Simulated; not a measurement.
# Sn2Zn8Te6, PBE: a self-consistent calculation at fixed positions

Program: an electronic-structure code (development build), plane waves with its own PAW datasets. The cell is a known structure type with other elements put in, then strained and with its atoms displaced. It was generated, and needn't be a real material.

## Input

Lengths are in Å, energies in eV and positions fractional. Keys for the starting density, mixing and convergence are left out.

```yaml
crystal:
  lattice:
    - [-0.181966, 8.328529, 0.284832]
    - [8.026614, -0.181966, -0.089765]
    - [3.988622, 3.862913, -5.675493]
  atoms:
    - { symbol: Sn, position: [0.993318, 0.981636, 0.997756] }
    - { symbol: Sn, position: [0.506043, 0.483576, 0.983417] }
    - { symbol: Zn, position: [0.796566, 0.267724, 0.735503] }
    - { symbol: Zn, position: [0.297401, 0.467957, 0.762683] }
    - { symbol: Zn, position: [0.454417, 0.996915, 0.745975] }
    - { symbol: Zn, position: [0.030021, 0.817465, 0.70364] }
    - { symbol: Zn, position: [0.709001, 0.500127, 0.259065] }
    - { symbol: Zn, position: [0.21378, 0.696691, 0.309692] }
    - { symbol: Zn, position: [0.011678, 0.215225, 0.254944] }
    - { symbol: Zn, position: [0.506306, 0.008552, 0.279164] }
    - { symbol: Te, position: [0.813501, 0.391508, 0.978911] }
    - { symbol: Te, position: [0.308388, 0.144004, 0.022404] }
    - { symbol: Te, position: [0.153457, 0.644506, 0.991407] }
    - { symbol: Te, position: [0.678731, 0.87681, 0.973534] }
    - { symbol: Te, position: [0.274267, 0.256511, 0.490928] }
    - { symbol: Te, position: [0.779952, 0.772326, 0.450319] }
kpoints:
  mp_grid: { grid: [3, 3, 3], shift: [0.0, 0.0, 0.5] }
magnetization:
  spin_polarized: false
scf:
  occupations: { method: fermi_dirac }
  lower_state_search: "off"
hamiltonian:
  pseudopotentials: { kind: paw }
  xc: pbe
basis:
  ecutwfc: 420
```

## Result

- Free energy: -80475.4949 eV per cell, -5029.7184 eV per atom (its zero depends on the PAW datasets)
- Energy extrapolated to zero smearing: -80475.3635 eV per cell
- Valence electrons: 220
- k-points at the start of the run: 14
- Spin: not polarised

Electrons near each atom are the smooth valence density's integral over a sphere (radii in Å: Sn 1.40, Zn 1.40, Te 1.40). The spheres may overlap, only waves up to 11 Å⁻¹ are summed, and the values aren't ionic charges.

| Atom | Electrons |
|---|---|
| Sn 1 | 12.35 |
| Sn 2 | 12.27 |
| Zn 3 | 11.11 |
| Zn 4 | 11.21 |
| Zn 5 | 11.01 |
| Zn 6 | 11.03 |
| Zn 7 | 11.07 |
| Zn 8 | 10.93 |
| Zn 9 | 11.04 |
| Zn 10 | 10.97 |
| Te 11 | 14.24 |
| Te 12 | 14.25 |
| Te 13 | 14.14 |
| Te 14 | 14.16 |
| Te 15 | 14.06 |
| Te 16 | 14.11 |

Long-wave Fourier components of the smooth valence density, as its integral over the cell times exp(-iG·r), in electrons:

| h k l | d, Å | Re | Im |
|---|---|---|---|
| 1 0 0 | 6.973 | 2.73 | -3.75 |
| 0 1 1 | 6.646 | -2.04 | -2.07 |
| 1 0 1 | 6.526 | 3.34 | 3.79 |
| 0 1 0 | 6.520 | 2.84 | -2.73 |
| 1 -1 0 | 5.899 | 7.53 | -10.1 |
| 0 0 1 | 5.762 | 40.2 | -0.32 |
| 1 1 1 | 5.649 | 2.07 | 4.68 |
| 1 -1 -1 | 4.261 | -8.77 | 3.17 |
| 2 0 1 | 4.153 | -7.27 | -6.54 |
| 1 1 0 | 4.102 | -9.40 | 6.74 |
| 0 2 1 | 4.010 | 15.2 | 6.68 |
| 1 -1 1 | 3.995 | -9.40 | -4.91 |
| 1 1 2 | 3.968 | -24.0 | 6.70 |
| 2 -1 0 | 3.649 | 3.63 | -0.38 |

This state isn't known to be the ground state.
